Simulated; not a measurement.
# Rb2F8Au2, revPBE with spin-orbit coupling: a self-consistent calculation at fixed positions

Program: an electronic-structure code (development build), plane waves with its own PAW datasets. The cell matches entry 1510144 of the Crystallography Open Database, at 1.021 times its volume per atom.

## Input

Lengths are in Å, energies in eV and positions fractional. Keys for the starting density, mixing and convergence are left out.

```yaml
crystal:
  lattice:
    - [0.0, 6.223287, 0.0]
    - [6.223287, 0.0, 0.0]
    - [3.111644, 3.111644, -5.966501]
  atoms:
    - { symbol: Rb, position: [0.25, 0.25, 0.5] }
    - { symbol: Rb, position: [0.75, 0.75, 0.5] }
    - { symbol: F, position: [0.781, 0.281, 0.762] }
    - { symbol: F, position: [0.281, 0.457, 0.762] }
    - { symbol: F, position: [0.457, 0.957, 0.762] }
    - { symbol: F, position: [0.957, 0.781, 0.762] }
    - { symbol: F, position: [0.719, 0.543, 0.238] }
    - { symbol: F, position: [0.219, 0.719, 0.238] }
    - { symbol: F, position: [0.043, 0.219, 0.238] }
    - { symbol: F, position: [0.543, 0.043, 0.238] }
    - { symbol: Au, position: [0.5, 0.0, 0.0] }
    - { symbol: Au, position: [0.0, 0.5, 0.0] }
kpoints:
  mp_grid: { grid: [3, 3, 3], shift: [0.0, 0.0, 0.0] }
magnetization:
  noncollinear: true
  spin_orbit: true
scf:
  occupations: { method: cold, width: 0.0247 }
hamiltonian:
  pseudopotentials: { kind: paw_fr }
  xc: revpbe
basis:
  ecutwfc: 420
```

## Result

- Free energy: -39417.6298 eV per cell, -3284.8025 eV per atom (its zero depends on the PAW datasets)
- Energy extrapolated to zero smearing: -39417.6298 eV per cell
- Valence electrons: 112
- k-points at the start of the run: 6
- Spin: spinor wavefunctions, with every site's spin moment under 0.01 μB

Electrons near each atom are the smooth valence density's integral over a sphere (radii in Å: Rb 1.40, F 0.96, Au 1.40). The spheres may overlap, only waves up to 11 Å⁻¹ are summed, and the values aren't ionic charges.

| Atom | Electrons |
|---|---|
| Rb 1 | 7.49 |
| Rb 2 | 7.49 |
| F 3 | 6.66 |
| F 4 | 6.66 |
| F 5 | 6.66 |
| F 6 | 6.66 |
| F 7 | 6.66 |
| F 8 | 6.66 |
| F 9 | 6.66 |
| F 10 | 6.66 |
| Au 11 | 17.85 |
| Au 12 | 17.85 |

Long-wave Fourier components of the smooth valence density, as its integral over the cell times exp(-iG·r), in electrons:

| h k l | d, Å | Re | Im |
|---|---|---|---|
| 0 0 1 | 5.966 | 22.5 | 0.00 |
| 1 -1 0 | 4.401 | -31.1 | 0.00 |
| 1 1 1 | 4.401 | -31.1 | 0.00 |
| 1 1 2 | 3.542 | -37.1 | 0.00 |
| 1 -1 1 | 3.542 | -37.1 | 0.00 |
| 1 -1 -1 | 3.542 | -37.1 | 0.00 |
| 1 1 0 | 3.542 | -37.1 | 0.00 |
| 0 2 1 | 3.112 | 12.5 | 0.00 |
| 2 0 1 | 3.112 | 12.5 | 0.00 |
| 0 0 2 | 2.983 | -11.8 | 0.00 |
| 0 2 0 | 2.759 | 12.2 | 0.00 |
| 0 2 2 | 2.759 | 12.2 | 0.00 |
| 2 0 0 | 2.759 | 12.2 | 0.00 |
| 2 0 2 | 2.759 | 12.2 | 0.00 |

This state isn't known to be the ground state.
